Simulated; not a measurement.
# TiO3Eu, RPBE +U with spin-orbit coupling: a self-consistent calculation at fixed positions

Program: an electronic-structure code (development build), plane waves with its own PAW datasets. The cell is strained, with displaced atoms. It was generated, and needn't be a real material.

## Input

Lengths are in Å, energies in eV and positions fractional. Keys for the starting density, mixing and convergence are left out.

```yaml
crystal:
  lattice:
    - [3.881304, -0.000694, -0.001901]
    - [-0.000694, 3.839087, 0.002597]
    - [-0.001901, 0.002597, 3.943834]
  atoms:
    - { symbol: Ti, position: [0.48777, 0.549, 0.510831] }
    - { symbol: O, position: [0.468881, 0.497908, 0.07295] }
    - { symbol: O, position: [0.000877, 0.505234, 0.478226] }
    - { symbol: O, position: [0.545006, 0.007914, 0.514359] }
    - { symbol: Eu, position: [0.980734, 0.98357, 0.992533] }
kpoints:
  mp_grid: { grid: [5, 5, 5], shift: [0.0, 0.5, 0.0] }
magnetization:
  noncollinear: true
  spin_orbit: true
scf:
  occupations: { method: fermi_dirac }
hamiltonian:
  pseudopotentials: { kind: paw_fr }
  xc: rpbe
  hubbard:
    projectors: all-electron-ortho-atomic
    sites: [{ species: Ti, l: d, u_eff: 2.36 }]
    double_counting: amf
basis:
  ecutwfc: 420
```

## Result

- Free energy: -12999.4215 eV per cell, -2599.8843 eV per atom (its zero depends on the PAW datasets)
- Energy extrapolated to zero smearing: -12999.2569 eV per cell
- Valence electrons: 47
- k-points at the start of the run: 63
- Spin: spinor wavefunctions, with every site's spin moment under 0.01 μB

Electrons near each atom are the smooth valence density's integral over a sphere (radii in Å: Ti 1.40, O 0.95, Eu 1.40). The spheres may overlap, only waves up to 11 Å⁻¹ are summed, and the values aren't ionic charges.

| Atom | Electrons |
|---|---|
| Ti 1 | 12.70 |
| O 2 | 5.79 |
| O 3 | 5.76 |
| O 4 | 5.80 |
| Eu 5 | 14.72 |

Eigenvalues of the Hubbard occupation matrices (spin and orbital together):

- Ti 1 3d: 0.20 0.20 0.21 0.21 0.26 0.26 0.28 0.28 0.30 0.30

Long-wave Fourier components of the smooth valence density, as the integral over the cell of the density times exp(-iG·r), in electrons:

| h k l | d, Å | Re | Im |
|---|---|---|---|
| 0 0 1 | 3.944 | -2.46 | -1.38 |
| 1 0 0 | 3.881 | -1.72 | 1.17 |
| 0 1 0 | 3.839 | -1.68 | 3.67 |
| 1 0 -1 | 2.768 | 12.3 | -1.20 |
| 1 0 1 | 2.765 | 11.2 | 0.58 |
| 0 1 1 | 2.753 | 11.3 | 1.75 |
| 0 1 -1 | 2.749 | 11.6 | -3.98 |
| 1 -1 0 | 2.730 | 10.9 | 4.34 |
| 1 1 0 | 2.729 | 11.1 | 2.86 |
| 1 -1 -1 | 2.246 | 12.0 | -1.42 |
| 1 1 1 | 2.244 | 11.7 | 1.55 |
| 1 1 -1 | 2.244 | 11.2 | 2.90 |
| 1 -1 1 | 2.243 | 12.0 | -2.83 |
| 0 0 2 | 1.972 | 18.1 | -2.22 |

A later search on this cell and these settings reached a lower state, so the state above isn't the ground state.
